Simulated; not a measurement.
# Ba2MnNa, r2SCAN with spin-orbit coupling: a self-consistent calculation at fixed positions

Program: an electronic-structure code (development build), plane waves with its own PAW datasets. The cell is a known structure type with other elements put in, at an estimated volume. It was generated, and needn't be a real material.

## Input

Lengths are in Å, energies in eV and positions fractional. Keys for the starting density, mixing and convergence are left out.

```yaml
crystal:
  lattice:
    - [0.0, 3.979032, 0.0]
    - [3.707734, -1.989516, 0.0]
    - [-0.984101, 1.989516, -7.284689]
  atoms:
    - { symbol: Ba, position: [0.278, 0.761, 0.205] }
    - { symbol: Ba, position: [0.722, 0.239, 0.795] }
    - { symbol: Mn, position: [0.0, 0.0, 0.0], spin: 4.5, spin_axis: [-0.12923, 0.26125, -0.95658] }
    - { symbol: Na, position: [0.5, 0.5, 0.5] }
kpoints:
  mp_grid: { grid: [5, 5, 3], shift: [0.5, 0.5, 0.5] }
magnetization:
  noncollinear: true
  spin_orbit: true
scf:
  occupations: { method: fermi_dirac }
hamiltonian:
  pseudopotentials: { kind: paw_fr }
  xc: r2scan
basis:
  ecutwfc: 500
```

## Result

- Free energy: -17289.0358 eV per cell, -4322.2590 eV per atom (its zero depends on the PAW datasets)
- Energy extrapolated to zero smearing: -17288.9830 eV per cell
- Valence electrons: 44
- k-points at the start of the run: 38
- Spin: spinor wavefunctions
- Total spin moment of the cell: about (-0.3, 0.7, -2.5) μB

Electrons near each atom are the smooth valence density's integral over a sphere (radii in Å: Ba 1.40, Mn 1.40, Na 1.40). The spheres may overlap, only waves up to 11 Å⁻¹ are summed, and the values aren't ionic charges. The spin moments are the program's own, under a smooth weight round each atom that overlaps its neighbours', so an atom can show some of a neighbour's spin and they needn't add up to the total.

| Atom | Electrons | Spin moment (x, y, z), μB |
|---|---|---|
| Ba 1 | 7.59 | 0.01, -0.01, 0.03 |
| Ba 2 | 7.59 | 0.01, -0.01, 0.03 |
| Mn 3 | 14.56 | -0.38, 0.76, -2.78 |
| Na 4 | 8.39 | 0.00, 0.00, 0.02 |

Long-wave Fourier components of the smooth valence density, as its integral over the cell times exp(-iG·r), in electrons:

| h k l | d, Å | Re | Im |
|---|---|---|---|
| 0 0 1 | 7.285 | 10.2 | 0.00 |
| 0 1 0 | 3.674 | 5.22 | 0.00 |
| 0 0 2 | 3.642 | 10.9 | 0.00 |
| 0 1 -1 | 3.473 | 10.2 | 0.00 |
| 1 0 0 | 3.453 | 2.91 | 0.00 |
| 1 -1 1 | 3.453 | 2.91 | 0.00 |
| 1 0 1 | 3.354 | 9.82 | 0.00 |
| 1 -1 0 | 3.354 | 9.85 | 0.00 |
| 0 1 1 | 3.117 | 24.4 | 0.00 |
| 1 0 -1 | 2.929 | 22.5 | 0.00 |
| 1 -1 2 | 2.929 | 22.5 | 0.00 |
| 0 1 -2 | 2.780 | 0.08 | 0.00 |
| 1 0 2 | 2.757 | 1.33 | 0.00 |
| 1 -1 -1 | 2.757 | 1.34 | 0.00 |

This state isn't known to be the ground state.
